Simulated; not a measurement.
# Si3Sc, r2SCAN: a self-consistent calculation at fixed positions

Program: an electronic-structure code (development build), plane waves with its own PAW datasets. The cell is a known structure type with other elements put in, then strained and with its atoms displaced. It was generated, and needn't be a real material.

## Input

Lengths are in Å, energies in eV and positions fractional. Keys for the starting density, mixing and convergence are left out.

```yaml
crystal:
  lattice:
    - [4.069379, 0.020148, -0.066265]
    - [0.020148, 4.058761, 0.02916]
    - [-0.066265, 0.02916, 3.977495]
  atoms:
    - { symbol: Si, position: [0.055881, 0.440494, 0.479636] }
    - { symbol: Si, position: [0.451883, 0.030633, 0.545014] }
    - { symbol: Si, position: [0.525711, 0.511969, 0.991734] }
    - { symbol: Sc, position: [0.009109, 0.97267, 0.006593] }
kpoints:
  mp_grid: { grid: [5, 5, 5], shift: [0.0, 0.5, 0.0] }
magnetization:
  spin_polarized: false
scf:
  occupations: { method: fermi_dirac }
  lower_state_search: "off"
hamiltonian:
  pseudopotentials: { kind: paw }
  xc: r2scan
basis:
  ecutwfc: 500
```

## Result

- Free energy: -4057.8522 eV per cell, -1014.4631 eV per atom (its zero depends on the PAW datasets)
- Energy extrapolated to zero smearing: -4057.8238 eV per cell
- Valence electrons: 23
- k-points at the start of the run: 63
- Spin: not polarised

Electrons near each atom are the smooth valence density's integral over a sphere (radii in Å: Si 1.40, Sc 1.40). The spheres may overlap, only waves up to 11 Å⁻¹ are summed, and the values aren't ionic charges.

| Atom | Electrons |
|---|---|
| Si 1 | 3.42 |
| Si 2 | 3.45 |
| Si 3 | 3.26 |
| Sc 4 | 9.74 |

Long-wave Fourier components of the smooth valence density, as its integral over the cell times exp(-iG·r), in electrons:

| h k l | d, Å | Re | Im |
|---|---|---|---|
| 1 0 0 | 4.068 | 5.86 | -1.44 |
| 0 1 0 | 4.058 | 5.88 | 0.39 |
| 0 0 1 | 3.976 | 5.88 | 0.08 |
| 1 0 -1 | 2.891 | 5.12 | 1.09 |
| 1 1 0 | 2.888 | 5.04 | 0.33 |
| 0 1 1 | 2.861 | 5.06 | 1.72 |
| 1 -1 0 | 2.858 | 5.29 | -1.30 |
| 0 1 -1 | 2.819 | 4.92 | 1.53 |
| 1 0 1 | 2.797 | 5.05 | -0.28 |
| 1 -1 -1 | 2.359 | 5.62 | -0.99 |
| 1 1 -1 | 2.351 | 5.90 | 0.75 |
| 1 1 1 | 2.322 | 5.80 | 0.29 |
| 1 -1 1 | 2.285 | 5.31 | -1.37 |
| 2 0 0 | 2.034 | 4.09 | -0.49 |

This state isn't known to be the ground state.
